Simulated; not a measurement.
# La8Pb6, BLYP: a self-consistent calculation at fixed positions

Program: an electronic-structure code (development build), plane waves with its own PAW datasets. The cell matches entry 1538832 of the Crystallography Open Database, at 1.021 times its volume per atom.

## Input

Lengths are in Å, energies in eV and positions fractional. Keys for the starting density, mixing and convergence are left out.

```yaml
crystal:
  lattice:
    - [-4.94421533, 4.94421533, 4.94421533]
    - [4.94421533, -4.94421533, 4.94421533]
    - [4.94421533, 4.94421533, -4.94421533]
  atoms:
    - { symbol: La, position: [0.148, 0.148, 0.148] }
    - { symbol: La, position: [0.852, 0.5, 0.0] }
    - { symbol: La, position: [0.5, 0.0, 0.352] }
    - { symbol: La, position: [0.0, 0.852, 0.5] }
    - { symbol: La, position: [0.352, 0.5, 0.0] }
    - { symbol: La, position: [0.648, 0.648, 0.648] }
    - { symbol: La, position: [0.0, 0.352, 0.5] }
    - { symbol: La, position: [0.5, 0.0, 0.852] }
    - { symbol: Pb, position: [0.25, 0.625, 0.375] }
    - { symbol: Pb, position: [0.375, 0.25, 0.625] }
    - { symbol: Pb, position: [0.75, 0.875, 0.125] }
    - { symbol: Pb, position: [0.125, 0.75, 0.875] }
    - { symbol: Pb, position: [0.625, 0.375, 0.25] }
    - { symbol: Pb, position: [0.875, 0.125, 0.75] }
kpoints:
  mp_grid: { grid: [3, 3, 3], shift: [0.5, 0.5, 0.5] }
magnetization:
  spin_polarized: false
scf:
  occupations: { method: fermi_dirac, width: 0.0661 }
  lower_state_search: "off"
hamiltonian:
  pseudopotentials: { kind: paw }
  xc: blyp
basis:
  ecutwfc: 420
```

## Result

- Free energy: -121768.6526 eV per cell, -8697.7609 eV per atom (its zero depends on the PAW datasets)
- Energy extrapolated to zero smearing: -121768.6139 eV per cell
- Valence electrons: 172
- k-points at the start of the run: 4
- Spin: not polarised

Electrons near each atom are the smooth valence density's integral over a sphere (radii in Å: La 1.40, Pb 1.40). The spheres may overlap, only waves up to 11 Å⁻¹ are summed, and the values aren't ionic charges.

| Atom | Electrons |
|---|---|
| La 1 | 8.20 |
| La 2 | 8.20 |
| La 3 | 8.20 |
| La 4 | 8.20 |
| La 5 | 8.20 |
| La 6 | 8.20 |
| La 7 | 8.20 |
| La 8 | 8.20 |
| Pb 9 | 12.25 |
| Pb 10 | 12.25 |
| Pb 11 | 12.25 |
| Pb 12 | 12.25 |
| Pb 13 | 12.25 |
| Pb 14 | 12.25 |

Long-wave Fourier components of the smooth valence density, as its integral over the cell times exp(-iG·r), in electrons:

| h k l | d, Å | Re | Im |
|---|---|---|---|
| 0 1 1 | 4.037 | 4.28 | 16.3 |
| 0 1 -2 | 4.037 | 4.28 | 16.3 |
| 0 2 -1 | 4.037 | -4.28 | 16.3 |
| 1 0 1 | 4.037 | 4.28 | 16.3 |
| 1 0 -2 | 4.037 | -4.28 | -16.3 |
| 1 1 0 | 4.037 | 4.28 | 16.3 |
| 1 1 -2 | 4.037 | -4.28 | -16.3 |
| 1 -2 0 | 4.037 | 4.28 | 16.3 |
| 1 -2 1 | 4.037 | -4.28 | -16.3 |
| 2 0 -1 | 4.037 | 4.28 | -16.3 |
| 2 -1 0 | 4.037 | -4.28 | 16.3 |
| 2 -1 -1 | 4.037 | -4.28 | 16.3 |
| 0 0 2 | 3.496 | -3.03 | 0.00 |
| 0 2 0 | 3.496 | -3.03 | 0.00 |

This state isn't known to be the ground state.
